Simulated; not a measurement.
# Hf, PBE: a self-consistent calculation at fixed positions

Program: an electronic-structure code (development build), plane waves with its own PAW datasets. The system is an isolated atom, molecule or cluster in a periodic box.

## Input

Lengths are in Å, energies in eV and positions fractional. Keys for the starting density, mixing and convergence are left out.

```yaml
crystal:
  lattice:
    - [9.074427, 0.0, 0.0]
    - [0.0, 9.298464, 0.0]
    - [0.0, 0.0, 8.602233]
  atoms:
    - { symbol: Hf, position: [0.5, 0.5, 0.5], spin: 2.0 }
kpoints:
  mp_grid: { grid: [1, 1, 1], shift: [0.0, 0.0, 0.0] }
magnetization:
  spin_polarized: true
scf:
  occupations: { method: gaussian, width: 0.0953 }
hamiltonian:
  pseudopotentials: { kind: paw }
  xc: pbe
basis:
  ecutwfc: 420
```

## Result

- Free energy: -15715.0039 eV per cell, -15715.0039 eV per atom (its zero depends on the PAW datasets)
- Energy extrapolated to zero smearing: -15715.0039 eV per cell
- Valence electrons: 26
- k-points at the start of the run: 1
- Spin: collinear
- Total spin moment of the cell: about 2.0 μB

Electrons near each atom are the smooth valence density's integral over a sphere (radii in Å: Hf 1.40). The spheres may overlap, only waves up to 11 Å⁻¹ are summed, and the values aren't ionic charges. The spin moments are the program's own, from other spheres that don't overlap.

| Atom | Electrons | Spin moment, μB |
|---|---|---|
| Hf 1 | 23.68 | 2.00 |

Long-wave Fourier components of the smooth valence density, as its integral over the cell times exp(-iG·r), in electrons:

| h k l | d, Å | Re | Im |
|---|---|---|---|
| 0 1 0 | 9.299 | -24.6 | 0.00 |
| 1 0 0 | 9.074 | -24.5 | 0.00 |
| 0 0 1 | 8.602 | -24.4 | 0.00 |
| 1 1 0 | 6.494 | 23.3 | 0.00 |
| 1 -1 0 | 6.494 | 23.3 | 0.00 |
| 0 1 1 | 6.314 | 23.2 | 0.00 |
| 0 1 -1 | 6.314 | 23.2 | 0.00 |
| 1 0 1 | 6.243 | 23.1 | 0.00 |
| 1 0 -1 | 6.243 | 23.1 | 0.00 |
| 1 1 1 | 5.183 | -22.0 | 0.00 |
| 1 1 -1 | 5.183 | -22.0 | 0.00 |
| 1 -1 1 | 5.183 | -22.0 | 0.00 |
| 1 -1 -1 | 5.183 | -22.0 | 0.00 |
| 0 2 0 | 4.649 | 21.4 | 0.00 |

This state isn't known to be the ground state.
